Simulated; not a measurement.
# Sm2Se6Mn2S, PBE: a self-consistent calculation at fixed positions

Program: an electronic-structure code (development build), plane waves with its own PAW datasets. The cell is a crystal's, with a point defect. It was generated, and needn't be a real material.

## Input

Lengths are in Å, energies in eV and positions fractional. Keys for the starting density, mixing and convergence are left out.

```yaml
crystal:
  lattice:
    - [4.170895, -0.002212, -0.001335]
    - [2.088959, -6.624517, -0.005058]
    - [0.003077, -0.006374, -9.450455]
  atoms:
    - { symbol: Sm, position: [0.686691, 0.546471, 0.741435] }
    - { symbol: Sm, position: [0.226551, 0.530381, 0.262401] }
    - { symbol: Se, position: [0.07241, 0.820467, 0.737413] }
    - { symbol: Se, position: [0.947256, 0.154137, 0.255657] }
    - { symbol: Mn, position: [0.967701, 0.978278, 0.995602] }
    - { symbol: Mn, position: [0.008863, 0.972691, 0.5046] }
    - { symbol: Se, position: [0.406691, 0.311, 0.9543] }
    - { symbol: Se, position: [0.749818, 0.730457, 0.438752] }
    - { symbol: Se, position: [0.620355, 0.724861, 0.045757] }
    - { symbol: Se, position: [0.355848, 0.271229, 0.584021] }
    - { symbol: S, position: [0.517151, 0.956086, 0.598761] }
kpoints:
  mp_grid: { grid: [5, 3, 2], shift: [0.0, 0.5, 0.5] }
magnetization:
  spin_polarized: false
scf:
  occupations: { method: fermi_dirac }
  lower_state_search: "off"
hamiltonian:
  pseudopotentials: { kind: paw }
  xc: pbe
basis:
  ecutwfc: 420
```

## Result

- Free energy: -57997.2875 eV per cell, -5272.4807 eV per atom (its zero depends on the PAW datasets)
- Energy extrapolated to zero smearing: -57996.3150 eV per cell
- Valence electrons: 164
- k-points at the start of the run: 15
- Spin: not polarised

Electrons near each atom are the smooth valence density's integral over a sphere (radii in Å: Sm 1.40, Se 1.40, Mn 1.40, S 1.32). The spheres may overlap, only waves up to 11 Å⁻¹ are summed, and the values aren't ionic charges.

| Atom | Electrons |
|---|---|
| Sm 1 | 13.73 |
| Sm 2 | 13.64 |
| Se 3 | 15.25 |
| Se 4 | 14.88 |
| Mn 5 | 13.94 |
| Mn 6 | 14.80 |
| Se 7 | 14.84 |
| Se 8 | 15.36 |
| Se 9 | 14.91 |
| Se 10 | 15.20 |
| S 11 | 5.94 |

Long-wave Fourier components of the smooth valence density, as its integral over the cell times exp(-iG·r), in electrons:

| h k l | d, Å | Re | Im |
|---|---|---|---|
| 0 0 1 | 9.450 | -6.09 | 5.91 |
| 0 1 0 | 6.623 | 8.56 | 14.1 |
| 0 1 1 | 5.427 | -13.2 | -2.23 |
| 0 1 -1 | 5.420 | -0.11 | -2.94 |
| 0 0 2 | 4.725 | 15.1 | -6.93 |
| 1 1 0 | 3.980 | 10.1 | 14.6 |
| 1 0 0 | 3.977 | 13.1 | 4.35 |
| 0 1 2 | 3.849 | 21.9 | -3.75 |
| 0 1 -2 | 3.844 | 27.6 | 6.65 |
| 1 1 1 | 3.669 | 4.90 | -1.34 |
| 1 1 -1 | 3.666 | 15.9 | -2.63 |
| 1 0 1 | 3.666 | -7.38 | -9.74 |
| 1 0 -1 | 3.666 | -13.9 | 13.4 |
| 0 2 0 | 3.312 | -13.2 | 2.34 |

This state isn't known to be the ground state.
